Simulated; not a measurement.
# N4Ba8H4, PBE: a self-consistent calculation at fixed positions

Program: an electronic-structure code (development build), plane waves with its own PAW datasets. The cell is strained, with displaced atoms. It was generated, and needn't be a real material.

## Input

Lengths are in Å, energies in eV and positions fractional. Keys for the starting density, mixing and convergence are left out.

```yaml
crystal:
  lattice:
    - [8.068636, 0.117507, -0.040093]
    - [-3.932554, 7.091598, 0.017422]
    - [-0.067934, -2.386018, 6.720813]
  atoms:
    - { symbol: "N", position: [0.248936, 0.993419, 0.487651] }
    - { symbol: "N", position: [0.272568, 0.51117, 0.50856] }
    - { symbol: "N", position: [0.731807, 0.993165, 0.502557] }
    - { symbol: "N", position: [0.756737, 0.504555, 0.50709] }
    - { symbol: Ba, position: [0.124991, 0.237436, 0.714866] }
    - { symbol: Ba, position: [0.1293, 0.746213, 0.716416] }
    - { symbol: Ba, position: [0.606069, 0.227715, 0.712385] }
    - { symbol: Ba, position: [0.618677, 0.741185, 0.721518] }
    - { symbol: Ba, position: [0.38047, 0.264511, 0.290918] }
    - { symbol: Ba, position: [0.363123, 0.763384, 0.273172] }
    - { symbol: Ba, position: [0.884, 0.255917, 0.273768] }
    - { symbol: Ba, position: [0.874697, 0.759852, 0.278146] }
    - { symbol: H, position: [0.985895, 0.99903, 0.010739] }
    - { symbol: H, position: [0.999925, 0.51424, 0.013484] }
    - { symbol: H, position: [0.503334, 0.016546, 0.002174] }
    - { symbol: H, position: [0.499123, 0.498513, 0.014558] }
kpoints:
  mp_grid: { grid: [3, 3, 3], shift: [0.5, 0.0, 0.0] }
magnetization:
  spin_polarized: false
scf:
  occupations: { method: fermi_dirac }
  lower_state_search: "off"
hamiltonian:
  pseudopotentials: { kind: paw }
  xc: pbe
basis:
  ecutwfc: 420
```

## Result

- Free energy: -49203.6128 eV per cell, -3075.2258 eV per atom (its zero depends on the PAW datasets)
- Energy extrapolated to zero smearing: -49203.6107 eV per cell
- Valence electrons: 104
- k-points at the start of the run: 14
- Spin: not polarised

Electrons near each atom are the smooth valence density's integral over a sphere (radii in Å: N 1.02, Ba 1.40, H 0.66). The spheres may overlap, only waves up to 11 Å⁻¹ are summed, and the values aren't ionic charges.

| Atom | Electrons |
|---|---|
| N 1 | 4.68 |
| N 2 | 4.65 |
| N 3 | 4.62 |
| N 4 | 4.61 |
| Ba 5 | 7.41 |
| Ba 6 | 7.42 |
| Ba 7 | 7.44 |
| Ba 8 | 7.44 |
| Ba 9 | 7.44 |
| Ba 10 | 7.44 |
| Ba 11 | 7.39 |
| Ba 12 | 7.41 |
| H 13 | 0.61 |
| H 14 | 0.61 |
| H 15 | 0.61 |
| H 16 | 0.60 |

Long-wave Fourier components of the smooth valence density, as its integral over the cell times exp(-iG·r), in electrons:

| h k l | d, Å | Re | Im |
|---|---|---|---|
| 1 0 0 | 6.994 | -1.55 | -1.42 |
| 1 -1 0 | 6.849 | -0.17 | -0.42 |
| 0 1 0 | 6.736 | 1.19 | 1.01 |
| 0 0 1 | 6.720 | -27.9 | -0.23 |
| 0 1 -1 | 5.832 | -0.15 | -0.02 |
| 1 0 -1 | 5.359 | 1.34 | 2.23 |
| 1 -1 1 | 5.239 | -0.68 | 1.03 |
| 1 0 1 | 4.457 | 1.28 | -0.62 |
| 1 -1 -1 | 4.450 | 0.26 | 0.45 |
| 0 1 1 | 4.118 | -0.22 | -0.03 |
| 2 -1 0 | 4.033 | -0.22 | 0.51 |
| 1 1 -1 | 3.976 | 0.63 | 0.47 |
| 1 1 0 | 3.964 | 0.09 | 0.68 |
| 1 -2 0 | 3.885 | -1.46 | 0.82 |

This state isn't known to be the ground state.
